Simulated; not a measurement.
# Rh2Te4, a composed functional: a self-consistent calculation at fixed positions

Program: an electronic-structure code (development build), plane waves with its own PAW datasets. The cell is a known structure type with other elements put in, then strained and with its atoms displaced. It was generated, and needn't be a real material.

## Input

Lengths are in Å, energies in eV and positions fractional. Keys for the starting density, mixing and convergence are left out.

```yaml
crystal:
  lattice:
    - [5.499739, -0.070688, 0.215342]
    - [-0.086161, 6.55852, -0.016933]
    - [0.1446, -0.009328, 3.791904]
  atoms:
    - { symbol: Rh, position: [0.008817, 0.009302, 0.985987], spin: 1.0 }
    - { symbol: Rh, position: [0.490866, 0.510664, 0.486465], spin: -1.0 }
    - { symbol: Te, position: [0.196509, 0.366733, 0.018246], spin: 0.0 }
    - { symbol: Te, position: [0.765388, 0.641073, 0.982498], spin: 0.0 }
    - { symbol: Te, position: [0.727699, 0.163274, 0.48339], spin: 0.0 }
    - { symbol: Te, position: [0.277707, 0.85948, 0.506371], spin: 0.0 }
kpoints:
  mp_grid: { grid: [4, 3, 5], shift: [0, 0, 0] }
magnetization:
  spin_polarized: true
scf:
  occupations: { method: gaussian, width: 0.0619 }
hamiltonian:
  pseudopotentials: { kind: paw }
  xc:
    exchange: pbe
    correlation: pbe
    exx: [{ coeff: 0.177, omega: 0.64 }, { coeff: 0.053 }]
basis:
  ecutwfc: 420
```

## Result

- Free energy: -40741.3505 eV per cell, -6790.2251 eV per atom (its zero depends on the PAW datasets)
- Energy extrapolated to zero smearing: -40741.3488 eV per cell
- Valence electrons: 98
- k-points at the start of the run: 31
- Spin: collinear
- Total spin moment of the cell: about 0.1 μB

Electrons near each atom are the smooth valence density's integral over a sphere (radii in Å: Rh 1.40, Te 1.40). The spheres may overlap, only waves up to 11 Å⁻¹ are summed, and the values aren't ionic charges. The spin moments are the program's own, from other spheres that don't overlap.

| Atom | Electrons | Spin moment, μB |
|---|---|---|
| Rh 1 | 16.55 | 0.02 |
| Rh 2 | 16.60 | 0.01 |
| Te 3 | 14.17 | 0.01 |
| Te 4 | 14.18 | 0.01 |
| Te 5 | 14.13 | 0.00 |
| Te 6 | 14.17 | 0.00 |

Long-wave Fourier components of the smooth valence density, as its integral over the cell times exp(-iG·r), in electrons:

| h k l | d, Å | Re | Im |
|---|---|---|---|
| 0 1 0 | 6.557 | -2.05 | -0.58 |
| 1 0 0 | 5.486 | 1.50 | -0.90 |
| 1 -1 0 | 4.262 | 19.5 | 2.59 |
| 1 1 0 | 4.155 | 22.5 | -5.09 |
| 0 0 1 | 3.783 | -0.09 | -0.72 |
| 0 1 -1 | 3.282 | 1.12 | -2.11 |
| 0 2 0 | 3.278 | 13.3 | -1.81 |
| 0 1 1 | 3.272 | -4.41 | 1.45 |
| 1 0 1 | 3.233 | 29.3 | 2.31 |
| 1 0 -1 | 3.008 | 29.0 | -1.21 |
| 1 -1 1 | 2.921 | 29.4 | 1.99 |
| 1 1 1 | 2.879 | -26.6 | -1.75 |
| 1 -2 0 | 2.847 | -33.0 | -6.31 |
| 1 2 0 | 2.783 | 33.1 | -2.54 |

This state isn't known to be the ground state.
